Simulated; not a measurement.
# Zr2Tm2O2, PBE: a self-consistent calculation at fixed positions

Program: an electronic-structure code (development build), plane waves with its own PAW datasets. The cell is a known structure type with other elements put in, at an estimated volume. It was generated, and needn't be a real material.

## Input

Lengths are in Å, energies in eV and positions fractional. Keys for the starting density, mixing and convergence are left out.

```yaml
crystal:
  lattice:
    - [3.4376489, 0.0, 0.0]
    - [0.0, 3.4376489, 0.0]
    - [0.0, 0.0, 8.10637882]
  atoms:
    - { symbol: Zr, position: [0.0, 0.5, 0.68], spin: 0.6 }
    - { symbol: Zr, position: [0.5, 0.0, 0.32], spin: 0.6 }
    - { symbol: Tm, position: [0.0, 0.5, 0.125], spin: -0.63 }
    - { symbol: Tm, position: [0.5, 0.0, 0.875], spin: -0.63 }
    - { symbol: O, position: [0.0, 0.0, 0.0], spin: 0.6 }
    - { symbol: O, position: [0.5, 0.5, 0.0], spin: 0.6 }
kpoints:
  mp_grid: { grid: [5, 5, 3], shift: [0.5, 0.5, 0.5] }
magnetization:
  spin_polarized: true
scf:
  occupations: { method: gaussian, width: 0.2472 }
  lower_state_search: "off"
hamiltonian:
  pseudopotentials: { kind: paw }
  xc: pbe
basis:
  ecutwfc: 420
```

## Result

- Free energy: -35322.7427 eV per cell, -5887.1238 eV per atom (its zero depends on the PAW datasets)
- Valence electrons: 82
- Spin: collinear
- Total spin moment of the cell: about -1.6 μB

Electrons near each atom are the smooth valence density's integral over a sphere (radii in Å: Zr 1.40, Tm 1.40, O 0.95). The spheres may overlap, only waves up to 11 Å⁻¹ are summed, and the values aren't ionic charges. The spin moments are the program's own, from other spheres that don't overlap.

| Atom | Electrons | Spin moment, μB |
|---|---|---|
| Zr 1 | 10.01 | 0.19 |
| Zr 2 | 10.01 | 0.19 |
| Tm 3 | 22.18 | -1.20 |
| Tm 4 | 22.18 | -1.20 |
| O 5 | 6.00 | -0.03 |
| O 6 | 6.00 | -0.03 |

Long-wave Fourier components of the smooth valence density, as its integral over the cell times exp(-iG·r), in electrons:

| h k l | d, Å | Re | Im |
|---|---|---|---|
| 0 0 1 | 8.106 | 32.8 | 0.00 |
| 0 0 2 | 4.053 | 0.12 | 0.00 |
| 0 1 1 | 3.165 | 0.00 | 11.9 |
| 0 1 -1 | 3.165 | 0.00 | -11.9 |
| 1 0 1 | 3.165 | 0.00 | -11.9 |
| 1 0 -1 | 3.165 | 0.00 | 11.9 |
| 0 0 3 | 2.702 | -2.25 | 0.00 |
| 0 1 2 | 2.622 | 0.00 | 36.6 |
| 0 1 -2 | 2.622 | 0.00 | -36.6 |
| 1 0 2 | 2.622 | 0.00 | -36.6 |
| 1 0 -2 | 2.622 | 0.00 | 36.6 |
| 1 1 0 | 2.431 | -28.5 | 0.00 |
| 1 -1 0 | 2.431 | -28.5 | 0.00 |
| 1 1 1 | 2.328 | -7.80 | 0.00 |

This state isn't known to be the ground state. An open f shell has many self-consistent states, and a run often ends in a higher one.
